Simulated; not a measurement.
# Fe2Sb4S8, PBE: a self-consistent calculation at fixed positions

Program: an electronic-structure code (development build), plane waves with its own PAW datasets. The cell is a known structure type with other elements put in, then strained and with its atoms displaced. It was generated, and needn't be a real material.

## Input

Lengths are in Å, energies in eV and positions fractional. Keys for the starting density, mixing and convergence are left out.

```yaml
crystal:
  lattice:
    - [0.081194, 5.414152, 5.327667]
    - [5.460015, 0.046101, 5.36276]
    - [5.444009, 5.433238, 0.062108]
  atoms:
    - { symbol: Fe, position: [0.004235, 0.961692, 0.034385], spin: 4.0 }
    - { symbol: Fe, position: [0.229019, 0.262413, 0.274967], spin: -4.0 }
    - { symbol: Sb, position: [0.622848, 0.6289, 0.596337] }
    - { symbol: Sb, position: [0.113645, 0.636871, 0.615837] }
    - { symbol: Sb, position: [0.631911, 0.652906, 0.081697] }
    - { symbol: Sb, position: [0.621983, 0.093452, 0.632521] }
    - { symbol: S, position: [0.364221, 0.379294, 0.404508] }
    - { symbol: S, position: [0.427392, 0.853839, 0.866234] }
    - { symbol: S, position: [0.391554, 0.342775, 0.886745] }
    - { symbol: S, position: [0.882267, 0.444732, 0.832292] }
    - { symbol: S, position: [0.863188, 0.380157, 0.369434] }
    - { symbol: S, position: [0.843871, 0.863398, 0.885014] }
    - { symbol: S, position: [0.359458, 0.858715, 0.381021] }
    - { symbol: S, position: [0.858236, 0.86186, 0.402791] }
kpoints:
  mp_grid: { grid: [3, 3, 3], shift: [0.5, 0.0, 0.0] }
magnetization:
  spin_polarized: true
scf:
  occupations: { method: cold, width: 0.2408 }
hamiltonian:
  pseudopotentials: { kind: paw }
  xc: pbe
basis:
  ecutwfc: 420
```

## Result

- Free energy: -42112.4829 eV per cell, -3008.0345 eV per atom (its zero depends on the PAW datasets)
- Energy extrapolated to zero smearing: -42112.4753 eV per cell
- Valence electrons: 140
- k-points at the start of the run: 14
- Spin: collinear
- Total spin moment of the cell: about -0.6 μB

Electrons near each atom are the smooth valence density's integral over a sphere (radii in Å: Fe 1.40, Sb 1.40, S 1.32). The spheres may overlap, only waves up to 11 Å⁻¹ are summed, and the values aren't ionic charges. The spin moments are the program's own, from other spheres that don't overlap.

| Atom | Electrons | Spin moment, μB |
|---|---|---|
| Fe 1 | 15.06 | 2.87 |
| Fe 2 | 15.28 | -3.10 |
| Sb 3 | 13.05 | -0.02 |
| Sb 4 | 13.29 | 0.00 |
| Sb 5 | 13.41 | -0.01 |
| Sb 6 | 13.21 | -0.01 |
| S 7 | 5.38 | -0.05 |
| S 8 | 5.67 | -0.01 |
| S 9 | 5.26 | -0.04 |
| S 10 | 5.56 | 0.01 |
| S 11 | 5.39 | -0.06 |
| S 12 | 5.57 | 0.00 |
| S 13 | 5.41 | -0.05 |
| S 14 | 5.56 | 0.00 |

Long-wave Fourier components of the smooth valence density, as its integral over the cell times exp(-iG·r), in electrons:

| h k l | d, Å | Re | Im |
|---|---|---|---|
| 1 1 1 | 6.279 | -4.63 | -7.96 |
| 0 1 0 | 6.208 | -3.07 | 13.9 |
| 0 0 1 | 6.183 | -7.56 | 3.36 |
| 1 0 0 | 6.154 | -2.91 | 6.23 |
| 0 1 1 | 5.410 | -1.21 | 3.49 |
| 1 0 1 | 5.400 | -6.05 | -3.10 |
| 1 1 0 | 5.314 | -10.4 | 2.69 |
| 1 1 2 | 3.845 | 25.9 | -8.35 |
| 1 2 1 | 3.826 | 26.5 | -3.79 |
| 1 -1 0 | 3.800 | 25.2 | 1.01 |
| 2 1 1 | 3.797 | 25.9 | -1.02 |
| 0 1 -1 | 3.778 | 26.0 | 6.16 |
| 1 0 -1 | 3.757 | 24.7 | 9.54 |
| 1 2 2 | 3.285 | 25.1 | -18.1 |

This state isn't known to be the ground state.
